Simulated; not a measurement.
# Pb2Tl4Zr2Se8Pt, r2SCAN: a self-consistent calculation at fixed positions

Program: an electronic-structure code (development build), plane waves with its own PAW datasets. The cell is a crystal's, with a point defect. It was generated, and needn't be a real material.

## Input

Lengths are in Å, energies in eV and positions fractional. Keys for the starting density, mixing and convergence are left out.

```yaml
crystal:
  lattice:
    - [-0.044169, 8.499814, 0.046055]
    - [8.00451, -4.29146, -0.03512]
    - [2.291206, -0.047647, -6.602999]
  atoms:
    - { symbol: Pb, position: [0.607952, 0.014596, 0.752041] }
    - { symbol: Pb, position: [0.373364, 0.999661, 0.235255] }
    - { symbol: Tl, position: [0.608709, 0.501736, 0.754842] }
    - { symbol: Tl, position: [0.13865, 0.50233, 0.749486] }
    - { symbol: Tl, position: [0.359208, 0.48348, 0.258554] }
    - { symbol: Tl, position: [0.878767, 0.50803, 0.258668] }
    - { symbol: Zr, position: [0.099211, 0.966973, 0.778385] }
    - { symbol: Zr, position: [0.870868, 0.986709, 0.261627] }
    - { symbol: Se, position: [0.236461, 0.210339, 0.962101] }
    - { symbol: Se, position: [0.995961, 0.806996, 0.524505] }
    - { symbol: Se, position: [0.814854, 0.81061, 0.010362] }
    - { symbol: Se, position: [0.98877, 0.1917, 0.513593] }
    - { symbol: Se, position: [0.471207, 0.235993, 0.523712] }
    - { symbol: Se, position: [0.249855, 0.786123, 0.966733] }
    - { symbol: Se, position: [0.560695, 0.769972, 0.474904] }
    - { symbol: Se, position: [0.773178, 0.196217, 0.058565] }
    - { symbol: Pt, position: [0.322041, 0.873604, 0.610067] }
kpoints:
  mp_grid: { grid: [3, 3, 3], shift: [0.0, 0.5, 0.5] }
magnetization:
  spin_polarized: false
scf:
  occupations: { method: gaussian, width: 0.2232 }
  lower_state_search: "off"
hamiltonian:
  pseudopotentials: { kind: paw }
  xc: r2scan
basis:
  ecutwfc: 500
```

## Result

- Free energy: -134439.2192 eV per cell, -7908.1894 eV per atom (its zero depends on the PAW datasets)
- Energy extrapolated to zero smearing: -134439.2175 eV per cell
- Valence electrons: 250
- k-points at the start of the run: 14
- Spin: not polarised

Electrons near each atom are the smooth valence density's integral over a sphere (radii in Å: Pb 1.40, Tl 1.40, Zr 1.40, Se 1.40, Pt 1.40). The spheres may overlap, only waves up to 11 Å⁻¹ are summed, and the values aren't ionic charges.

| Atom | Electrons |
|---|---|
| Pb 1 | 12.07 |
| Pb 2 | 12.06 |
| Tl 3 | 11.23 |
| Tl 4 | 11.23 |
| Tl 5 | 11.19 |
| Tl 6 | 11.18 |
| Zr 7 | 10.15 |
| Zr 8 | 10.04 |
| Se 9 | 15.09 |
| Se 10 | 15.27 |
| Se 11 | 15.27 |
| Se 12 | 15.08 |
| Se 13 | 15.05 |
| Se 14 | 15.34 |
| Se 15 | 15.13 |
| Se 16 | 15.11 |
| Pt 17 | 17.46 |

Long-wave Fourier components of the smooth valence density, as its integral over the cell times exp(-iG·r), in electrons:

| h k l | d, Å | Re | Im |
|---|---|---|---|
| 0 1 0 | 7.537 | 42.2 | 13.0 |
| 1 -1 0 | 7.423 | -1.04 | -5.89 |
| 1 0 0 | 7.384 | 0.31 | -13.8 |
| 0 0 1 | 6.599 | -12.2 | 13.9 |
| 0 1 1 | 6.049 | -10.5 | -0.12 |
| 1 -1 -1 | 5.415 | -9.27 | 7.05 |
| 1 0 1 | 5.340 | 31.5 | -0.56 |
| 1 0 -1 | 4.587 | -6.86 | 6.60 |
| 1 -1 1 | 4.559 | 7.90 | -3.66 |
| 1 -2 0 | 4.337 | -19.5 | 2.03 |
| 1 1 0 | 4.314 | 6.43 | -1.15 |
| 0 1 -1 | 4.311 | 5.31 | -13.0 |
| 2 -1 0 | 4.250 | -3.28 | 17.8 |
| 1 -2 -1 | 4.230 | 8.53 | 9.19 |

This state isn't known to be the ground state.
